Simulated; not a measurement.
# Sb2Mn2Eu, PBE: a self-consistent calculation at fixed positions

Program: an electronic-structure code (development build), plane waves with its own PAW datasets. The cell is disordered. It was generated, and needn't be a real material.

## Input

Lengths are in Å, energies in eV and positions fractional. Keys for the starting density, mixing and convergence are left out.

```yaml
crystal:
  lattice:
    - [4.900108, -0.913938, 0.237674]
    - [-0.058907, 4.849668, -0.039127]
    - [1.311482, 0.364176, 5.919744]
  atoms:
    - { symbol: Sb, position: [0.902984, 0.451003, 0.995721] }
    - { symbol: Sb, position: [0.864989, 0.438826, 0.542761] }
    - { symbol: Mn, position: [0.394693, 0.343249, 0.34162] }
    - { symbol: Mn, position: [0.65951, 0.897628, 0.426409] }
    - { symbol: Eu, position: [0.466908, 0.884345, 0.968458] }
kpoints:
  mp_grid: { grid: [4, 4, 3], shift: [0.5, 0.5, 0.0] }
magnetization:
  spin_polarized: false
scf:
  occupations: { method: fermi_dirac }
  lower_state_search: "off"
hamiltonian:
  pseudopotentials: { kind: paw }
  xc: pbe
basis:
  ecutwfc: 420
```

## Result

- Free energy: -29523.1383 eV per cell, -5904.6277 eV per atom (its zero depends on the PAW datasets)
- Energy extrapolated to zero smearing: -29522.5735 eV per cell
- Valence electrons: 77
- k-points at the start of the run: 24
- Spin: not polarised

Electrons near each atom are the smooth valence density's integral over a sphere (radii in Å: Sb 1.40, Mn 1.40, Eu 1.40). The spheres may overlap, only waves up to 11 Å⁻¹ are summed, and the values aren't ionic charges.

| Atom | Electrons |
|---|---|
| Sb 1 | 13.13 |
| Sb 2 | 13.12 |
| Mn 3 | 14.11 |
| Mn 4 | 14.07 |
| Eu 5 | 14.71 |

Long-wave Fourier components of the smooth valence density, as its integral over the cell times exp(-iG·r), in electrons:

| h k l | d, Å | Re | Im |
|---|---|---|---|
| 0 0 1 | 5.854 | -5.06 | -10.8 |
| 0 1 0 | 4.731 | -9.30 | -2.29 |
| 1 0 0 | 4.722 | -12.2 | 15.8 |
| 1 0 1 | 4.263 | -2.15 | 1.71 |
| 0 1 1 | 3.880 | -2.57 | 7.28 |
| 1 -1 0 | 3.772 | -17.4 | 5.89 |
| 0 1 -1 | 3.507 | 7.84 | 6.56 |
| 1 -1 1 | 3.372 | -14.2 | -15.0 |
| 1 0 -1 | 3.279 | 4.93 | -17.9 |
| 1 1 0 | 3.033 | -24.6 | -9.11 |
| 1 -1 -1 | 3.001 | -17.1 | 11.0 |
| 1 1 1 | 2.995 | 15.2 | -12.5 |
| 0 0 2 | 2.927 | 26.9 | 17.0 |
| 1 0 2 | 2.845 | 6.21 | -1.29 |

This state isn't known to be the ground state.
